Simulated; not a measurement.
# Se4Sb2Tl2, PBE: a self-consistent calculation at fixed positions

Program: an electronic-structure code (development build), plane waves with its own PAW datasets. The cell is strained, with displaced atoms. It was generated, and needn't be a real material.

## Input

Lengths are in Å, energies in eV and positions fractional. Keys for the starting density, mixing and convergence are left out.

```yaml
crystal:
  lattice:
    - [4.293542, -0.040652, 0.027855]
    - [-0.043765, 4.477348, 0.022185]
    - [0.079967, 0.059159, 12.235688]
  atoms:
    - { symbol: Se, position: [0.006283, 0.500531, 0.278065] }
    - { symbol: Se, position: [0.495815, 0.509391, 0.765708] }
    - { symbol: Se, position: [0.038789, 0.502881, 0.720224] }
    - { symbol: Se, position: [0.45424, 0.522434, 0.236039] }
    - { symbol: Sb, position: [0.018869, 0.96957, 0.994076] }
    - { symbol: Sb, position: [0.528144, 0.025368, 0.495544] }
    - { symbol: Tl, position: [0.448123, 0.504861, 0.015321] }
    - { symbol: Tl, position: [0.00277, 0.488681, 0.499252] }
kpoints:
  mp_grid: { grid: [4, 4, 2], shift: [0.0, 0.5, 0.5] }
magnetization:
  spin_polarized: false
scf:
  occupations: { method: fermi_dirac }
  lower_state_search: "off"
hamiltonian:
  pseudopotentials: { kind: paw }
  xc: pbe
basis:
  ecutwfc: 420
```

## Result

- Free energy: -57727.3116 eV per cell, -7215.9140 eV per atom (its zero depends on the PAW datasets)
- Energy extrapolated to zero smearing: -57727.1832 eV per cell
- Valence electrons: 120
- k-points at the start of the run: 16
- Spin: not polarised

Electrons near each atom are the smooth valence density's integral over a sphere (radii in Å: Se 1.40, Sb 1.40, Tl 1.40). The spheres may overlap, only waves up to 11 Å⁻¹ are summed, and the values aren't ionic charges.

| Atom | Electrons |
|---|---|
| Se 1 | 15.54 |
| Se 2 | 15.37 |
| Se 3 | 15.42 |
| Se 4 | 15.53 |
| Sb 5 | 12.97 |
| Sb 6 | 12.95 |
| Tl 7 | 11.32 |
| Tl 8 | 11.34 |

Long-wave Fourier components of the smooth valence density, as its integral over the cell times exp(-iG·r), in electrons:

| h k l | d, Å | Re | Im |
|---|---|---|---|
| 0 0 1 | 12.235 | -2.78 | -1.15 |
| 0 0 2 | 6.117 | -7.76 | -0.27 |
| 0 1 0 | 4.477 | -48.8 | 2.88 |
| 1 0 0 | 4.293 | 0.71 | -10.1 |
| 0 1 1 | 4.218 | 3.00 | 5.93 |
| 0 1 -1 | 4.191 | 1.49 | 4.01 |
| 0 0 3 | 4.078 | 5.74 | -2.04 |
| 1 0 1 | 4.067 | -3.59 | -5.03 |
| 1 0 -1 | 4.034 | -1.76 | -6.15 |
| 0 1 2 | 3.630 | 49.9 | 0.14 |
| 0 1 -2 | 3.595 | 49.2 | -5.35 |
| 1 0 2 | 3.536 | -0.29 | 5.90 |
| 1 0 -2 | 3.492 | 3.54 | 3.36 |
| 1 -1 0 | 3.129 | -1.60 | 9.08 |

This state isn't known to be the ground state.
